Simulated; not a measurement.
# Ca4Mg8Sb8, a composed functional: a self-consistent calculation at fixed positions

Program: an electronic-structure code (development build), plane waves with its own PAW datasets. The cell is a crystal's, with a point defect. It was generated, and needn't be a real material.

## Input

Lengths are in Å, energies in eV and positions fractional. Keys for the starting density, mixing and convergence are left out.

```yaml
crystal:
  lattice:
    - [7.035438, 3.920639, -0.327802]
    - [-4.902353, 8.208579, -0.098231]
    - [-0.226657, -0.223111, 7.673035]
  atoms:
    - { symbol: Ca, position: [0.003822, 0.010132, 0.999392] }
    - { symbol: Ca, position: [0.016974, 0.489846, 0.002188] }
    - { symbol: Ca, position: [0.49007, 0.258926, 0.98694] }
    - { symbol: Ca, position: [0.50996, 0.752838, 0.009174] }
    - { symbol: Mg, position: [0.158405, 0.250633, 0.600914] }
    - { symbol: Mg, position: [0.159676, 0.733435, 0.613537] }
    - { symbol: Mg, position: [0.656778, 0.004755, 0.63652] }
    - { symbol: Sb, position: [0.663545, 0.49402, 0.612971] }
    - { symbol: Mg, position: [0.337307, 0.512079, 0.391298] }
    - { symbol: Mg, position: [0.312106, 0.998957, 0.362894] }
    - { symbol: Mg, position: [0.83246, 0.252571, 0.382644] }
    - { symbol: Mg, position: [0.827004, 0.745939, 0.340263] }
    - { symbol: Mg, position: [0.171372, 0.241789, 0.247997] }
    - { symbol: Sb, position: [0.164931, 0.732993, 0.249911] }
    - { symbol: Sb, position: [0.679207, 0.987211, 0.257206] }
    - { symbol: Sb, position: [0.660152, 0.500819, 0.238175] }
    - { symbol: Sb, position: [0.335652, 0.511615, 0.75855] }
    - { symbol: Sb, position: [0.321828, 0.988877, 0.760251] }
    - { symbol: Sb, position: [0.835029, 0.246884, 0.772232] }
    - { symbol: Sb, position: [0.842833, 0.73251, 0.754921] }
kpoints:
  mp_grid: { grid: [3, 2, 3], shift: [0.5, 0.0, 0.0] }
magnetization:
  spin_polarized: false
scf:
  occupations: { method: gaussian, width: 0.1696 }
  lower_state_search: "off"
hamiltonian:
  pseudopotentials: { kind: paw }
  xc: { exchange: { rpbe: 0.26, rpw86: 0.74 }, correlation: pbesol }
basis:
  ecutwfc: 420
```

## Result

- Free energy: -75089.3396 eV per cell, -3754.4670 eV per atom (its zero depends on the PAW datasets)
- Energy extrapolated to zero smearing: -75089.2806 eV per cell
- Valence electrons: 240
- k-points at the start of the run: 10
- Spin: not polarised

Electrons near each atom are the smooth valence density's integral over a sphere (radii in Å: Ca 1.40, Mg 1.40, Sb 1.40). The spheres may overlap, only waves up to 11 Å⁻¹ are summed, and the values aren't ionic charges.

| Atom | Electrons |
|---|---|
| Ca 1 | 8.39 |
| Ca 2 | 8.41 |
| Ca 3 | 8.37 |
| Ca 4 | 8.39 |
| Mg 5 | 8.87 |
| Mg 6 | 8.95 |
| Mg 7 | 8.83 |
| Sb 8 | 13.11 |
| Mg 9 | 8.96 |
| Mg 10 | 8.86 |
| Mg 11 | 8.87 |
| Mg 12 | 8.97 |
| Mg 13 | 9.04 |
| Sb 14 | 13.30 |
| Sb 15 | 13.27 |
| Sb 16 | 13.28 |
| Sb 17 | 13.28 |
| Sb 18 | 13.23 |
| Sb 19 | 13.25 |
| Sb 20 | 13.23 |

Long-wave Fourier components of the smooth valence density, as the integral over the cell of the density times exp(-iG·r), in electrons:

| h k l | d, Å | Re | Im |
|---|---|---|---|
| 0 1 0 | 9.555 | -8.53 | 6.37 |
| 1 0 0 | 8.031 | -1.86 | 5.37 |
| 0 0 1 | 7.653 | -16.1 | 4.70 |
| 1 -1 0 | 6.245 | -0.45 | -3.07 |
| 1 1 0 | 6.055 | 7.99 | -3.05 |
| 0 1 -1 | 6.040 | -2.08 | 3.05 |
| 0 1 1 | 5.909 | 10.3 | -3.43 |
| 1 0 -1 | 5.779 | -0.65 | -0.19 |
| 1 0 1 | 5.328 | 2.84 | -0.75 |
| 1 -1 -1 | 4.957 | -1.11 | 4.02 |
| 1 1 -1 | 4.933 | -5.96 | -0.31 |
| 0 2 0 | 4.777 | 7.06 | -6.29 |
| 1 -1 1 | 4.728 | 1.74 | -0.40 |
| 1 1 1 | 4.583 | -0.62 | 2.43 |

This state isn't known to be the ground state.
